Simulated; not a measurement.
# Mg6Sb6Sr3, a composed functional: a self-consistent calculation at fixed positions

Program: an electronic-structure code (development build), plane waves with its own PAW datasets. The cell is a slab in vacuum. It was generated, and needn't be a real material.

## Input

Lengths are in Å, energies in eV and positions fractional. Keys for the starting density, mixing and convergence are left out.

```yaml
crystal:
  lattice:
    - [4.818119, 0.0, 0.0]
    - [0.119472, 7.956869, 0.0]
    - [0.0, 0.0, 28.22141909]
  atoms:
    - { symbol: Mg, position: [0.248996, 0.630341, 0.30340529] }
    - { symbol: Mg, position: [0.755225, 0.639867, 0.45299356] }
    - { symbol: Mg, position: [0.272481, 0.644659, 0.60072911] }
    - { symbol: Mg, position: [0.257518, 0.373795, 0.40388396] }
    - { symbol: Mg, position: [0.781278, 0.388068, 0.54992151] }
    - { symbol: Mg, position: [0.279996, 0.392259, 0.69518862] }
    - { symbol: Sb, position: [0.249946, 0.263963, 0.30118967] }
    - { symbol: Sb, position: [0.786283, 0.273285, 0.45195753] }
    - { symbol: Sb, position: [0.285132, 0.281526, 0.59868417] }
    - { symbol: Sb, position: [0.258969, 0.750238, 0.40097128] }
    - { symbol: Sb, position: [0.784388, 0.755182, 0.54856407] }
    - { symbol: Sb, position: [0.283408, 0.779777, 0.69881033] }
    - { symbol: Sr, position: [0.75848, 0.998347, 0.35260501] }
    - { symbol: Sr, position: [0.288213, 0.008618, 0.50163499] }
    - { symbol: Sr, position: [0.782936, 0.03392, 0.64875722] }
kpoints:
  mp_grid: { grid: [4, 3, 1], shift: [0.0, 0.0, 0.0] }
magnetization:
  spin_polarized: false
scf:
  occupations: { method: fermi_dirac, width: 0.02 }
  lower_state_search: "off"
hamiltonian:
  pseudopotentials: { kind: paw }
  xc: { exchange: b88, correlation: lda }
efield:
  axis: 3
  dipole_correction: true
basis:
  ecutwfc: 420
```

## Result

- Free energy: -61819.9877 eV per cell, -4121.3325 eV per atom (its zero depends on the PAW datasets)
- Energy extrapolated to zero smearing: -61819.9821 eV per cell
- Valence electrons: 180
- k-points at the start of the run: 7
- Spin: not polarised

Electrons near each atom are the smooth valence density's integral over a sphere (radii in Å: Mg 1.40, Sb 1.40, Sr 1.40). The spheres may overlap, only waves up to 11 Å⁻¹ are summed, and the values aren't ionic charges.

| Atom | Electrons |
|---|---|
| Mg 1 | 8.74 |
| Mg 2 | 8.84 |
| Mg 3 | 8.83 |
| Mg 4 | 8.83 |
| Mg 5 | 8.84 |
| Mg 6 | 8.73 |
| Sb 7 | 13.06 |
| Sb 8 | 13.30 |
| Sb 9 | 13.31 |
| Sb 10 | 13.28 |
| Sb 11 | 13.30 |
| Sb 12 | 13.06 |
| Sr 13 | 7.97 |
| Sr 14 | 7.98 |
| Sr 15 | 7.98 |

Long-wave Fourier components of the smooth valence density, as its integral over the cell times exp(-iG·r), in electrons:

| h k l | d, Å | Re | Im |
|---|---|---|---|
| 0 0 1 | 28.221 | -125 | 0.55 |
| 0 0 2 | 14.111 | 21.4 | -0.81 |
| 0 0 3 | 9.407 | 31.6 | 0.45 |
| 0 1 0 | 7.957 | -16.1 | 0.84 |
| 0 1 1 | 7.658 | 2.10 | 1.14 |
| 0 1 -1 | 7.658 | 20.9 | -2.44 |
| 0 0 4 | 7.055 | -14.2 | 0.41 |
| 0 1 2 | 6.931 | -1.44 | 0.23 |
| 0 1 -2 | 6.931 | -5.89 | 0.60 |
| 0 1 3 | 6.075 | 11.8 | -3.12 |
| 0 1 -3 | 6.075 | -9.50 | 2.08 |
| 0 0 5 | 5.644 | -8.39 | -1.07 |
| 0 1 4 | 5.279 | -7.69 | 2.45 |
| 0 1 -4 | 5.279 | 5.96 | -1.32 |

This state isn't known to be the ground state.
